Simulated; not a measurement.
# Ca4C4N8, PBE: a self-consistent calculation at fixed positions

Program: an electronic-structure code (development build), plane waves with its own PAW datasets. The cell is a slab in vacuum. It was generated, and needn't be a real material.

## Input

Lengths are in Å, energies in eV and positions fractional. Keys for the starting density, mixing and convergence are left out.

```yaml
crystal:
  lattice:
    - [3.830775, 0.0, 0.0]
    - [0.013949, -6.495295, 0.0]
    - [0.0, 0.0, 22.484753]
  atoms:
    - { symbol: Ca, position: [0.111895, 0.07398, 0.029295] }
    - { symbol: Ca, position: [0.644366, 0.441862, 0.132252] }
    - { symbol: Ca, position: [0.14667, 0.798504, 0.236812] }
    - { symbol: Ca, position: [0.68616, 0.149426, 0.351577] }
    - { symbol: C, position: [0.132039, 0.577293, 0.023453] }
    - { symbol: C, position: [0.644338, 0.926943, 0.132102] }
    - { symbol: C, position: [0.135865, 0.306152, 0.243421] }
    - { symbol: C, position: [0.652252, 0.662201, 0.347324] }
    - { symbol: "N", position: [0.109096, 0.379155, 0.083844] }
    - { symbol: "N", position: [0.657627, 0.740146, 0.187528] }
    - { symbol: "N", position: [0.138594, 0.089288, 0.299956] }
    - { symbol: "N", position: [0.67402, 0.448695, 0.403541] }
    - { symbol: "N", position: [0.637164, 0.145344, 0.079032] }
    - { symbol: "N", position: [0.147687, 0.513229, 0.183168] }
    - { symbol: "N", position: [0.653167, 0.86652, 0.291333] }
    - { symbol: "N", position: [0.158636, 0.216303, 0.394446] }
kpoints:
  mp_grid: { grid: [5, 3, 1], shift: [0.0, 0.0, 0.0] }
magnetization:
  spin_polarized: false
scf:
  occupations: { method: fermi_dirac }
  lower_state_search: "off"
hamiltonian:
  pseudopotentials: { kind: paw }
  xc: pbe
basis:
  ecutwfc: 420
```

## Result

- Free energy: -11310.6629 eV per cell, -706.9164 eV per atom (its zero depends on the PAW datasets)
- Energy extrapolated to zero smearing: -11310.5002 eV per cell
- Valence electrons: 96
- k-points at the start of the run: 8
- Spin: not polarised

Electrons near each atom are the smooth valence density's integral over a sphere (radii in Å: Ca 1.40, C 1.06, N 1.02). The spheres may overlap, only waves up to 11 Å⁻¹ are summed, and the values aren't ionic charges.

| Atom | Electrons |
|---|---|
| Ca 1 | 8.61 |
| Ca 2 | 8.94 |
| Ca 3 | 8.88 |
| Ca 4 | 9.05 |
| C 5 | 3.08 |
| C 6 | 3.22 |
| C 7 | 3.10 |
| C 8 | 3.10 |
| N 9 | 4.56 |
| N 10 | 4.59 |
| N 11 | 4.48 |
| N 12 | 4.24 |
| N 13 | 4.60 |
| N 14 | 4.54 |
| N 15 | 4.53 |
| N 16 | 4.37 |

Long-wave Fourier components of the smooth valence density, as its integral over the cell times exp(-iG·r), in electrons:

| h k l | d, Å | Re | Im |
|---|---|---|---|
| 0 0 1 | 22.485 | 17.4 | -67.0 |
| 0 0 2 | 11.242 | -12.8 | -7.96 |
| 0 0 3 | 7.495 | 11.6 | -14.6 |
| 0 1 0 | 6.495 | 2.00 | -9.49 |
| 0 1 1 | 6.240 | -3.72 | -0.79 |
| 0 1 -1 | 6.240 | -1.23 | 1.72 |
| 0 1 2 | 5.624 | 3.52 | -4.55 |
| 0 1 -2 | 5.624 | -7.24 | -24.8 |
| 0 0 4 | 5.621 | -9.06 | -11.0 |
| 0 1 3 | 4.909 | -4.12 | -4.85 |
| 0 1 -3 | 4.909 | 39.9 | -18.0 |
| 0 0 5 | 4.497 | 5.27 | -0.43 |
| 0 1 4 | 4.250 | -0.70 | -1.60 |
| 0 1 -4 | 4.250 | 22.1 | 31.7 |

This state isn't known to be the ground state.
